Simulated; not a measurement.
# K2SrF6V, PBE: a self-consistent calculation at fixed positions

Program: an electronic-structure code (development build), plane waves with its own PAW datasets. The cell is a known structure type with other elements put in, then strained and with its atoms displaced. It was generated, and needn't be a real material.

## Input

Lengths are in Å, energies in eV and positions fractional. Keys for the starting density, mixing and convergence are left out.

```yaml
crystal:
  lattice:
    - [-0.12629, 4.397937, 4.517805]
    - [4.29577, -0.00758, 4.399095]
    - [4.366709, 4.350167, -0.07852]
  atoms:
    - { symbol: K, position: [0.25539, 0.243302, 0.28032] }
    - { symbol: K, position: [0.742189, 0.745949, 0.752642] }
    - { symbol: Sr, position: [0.493569, 0.505691, 0.515108] }
    - { symbol: F, position: [0.756909, 0.237081, 0.216706] }
    - { symbol: F, position: [0.260848, 0.760436, 0.244397] }
    - { symbol: F, position: [0.224906, 0.745415, 0.773603] }
    - { symbol: F, position: [0.749076, 0.250896, 0.763232] }
    - { symbol: F, position: [0.231594, 0.219031, 0.761709] }
    - { symbol: F, position: [0.766368, 0.766579, 0.211335] }
    - { symbol: V, position: [0.993344, 0.009278, 0.996911] }
kpoints:
  mp_grid: { grid: [4, 4, 4], shift: [0.0, 0.0, 0.5] }
magnetization:
  spin_polarized: true
scf:
  occupations: { method: fermi_dirac, width: 0.1288 }
hamiltonian:
  pseudopotentials: { kind: paw }
  xc: pbe
basis:
  ecutwfc: 420
```

## Result

- Free energy: -14395.1566 eV per cell, -1439.5157 eV per atom (its zero depends on the PAW datasets)
- Energy extrapolated to zero smearing: -14395.1426 eV per cell
- Valence electrons: 83
- k-points at the start of the run: 32
- Spin: collinear
- Total spin moment of the cell: about 3.0 μB

Electrons near each atom are the smooth valence density's integral over a sphere (radii in Å: K 1.40, Sr 1.40, F 0.96, V 1.40). The spheres may overlap, only waves up to 11 Å⁻¹ are summed, and the values aren't ionic charges. The spin moments are the program's own, from other spheres that don't overlap.

| Atom | Electrons | Spin moment, μB |
|---|---|---|
| K 1 | 7.79 | 0.00 |
| K 2 | 7.79 | 0.00 |
| Sr 3 | 8.30 | 0.00 |
| F 4 | 6.72 | 0.02 |
| F 5 | 6.71 | 0.01 |
| F 6 | 6.73 | 0.01 |
| F 7 | 6.73 | 0.01 |
| F 8 | 6.72 | 0.02 |
| F 9 | 6.70 | 0.01 |
| V 10 | 12.30 | 2.11 |

Long-wave Fourier components of the smooth valence density, as its integral over the cell times exp(-iG·r), in electrons:

| h k l | d, Å | Re | Im |
|---|---|---|---|
| 1 0 0 | 5.218 | 5.22 | 0.25 |
| 0 0 1 | 5.143 | 7.57 | 1.21 |
| 0 1 0 | 5.037 | 6.32 | -0.25 |
| 1 1 1 | 5.024 | 7.77 | 0.94 |
| 1 1 0 | 4.494 | 17.0 | -0.75 |
| 0 1 1 | 4.391 | 16.7 | -0.51 |
| 1 0 1 | 4.378 | 16.5 | 4.51 |
| 1 0 -1 | 3.213 | 13.7 | 2.56 |
| 2 1 1 | 3.149 | 12.8 | 1.63 |
| 0 1 -1 | 3.122 | 12.9 | 1.90 |
| 1 -1 0 | 3.119 | 12.7 | 0.44 |
| 1 1 2 | 3.081 | 12.4 | -0.49 |
| 1 2 1 | 3.074 | 13.1 | -6.97 |
| 2 1 0 | 2.741 | 1.27 | 0.24 |

This state isn't known to be the ground state.
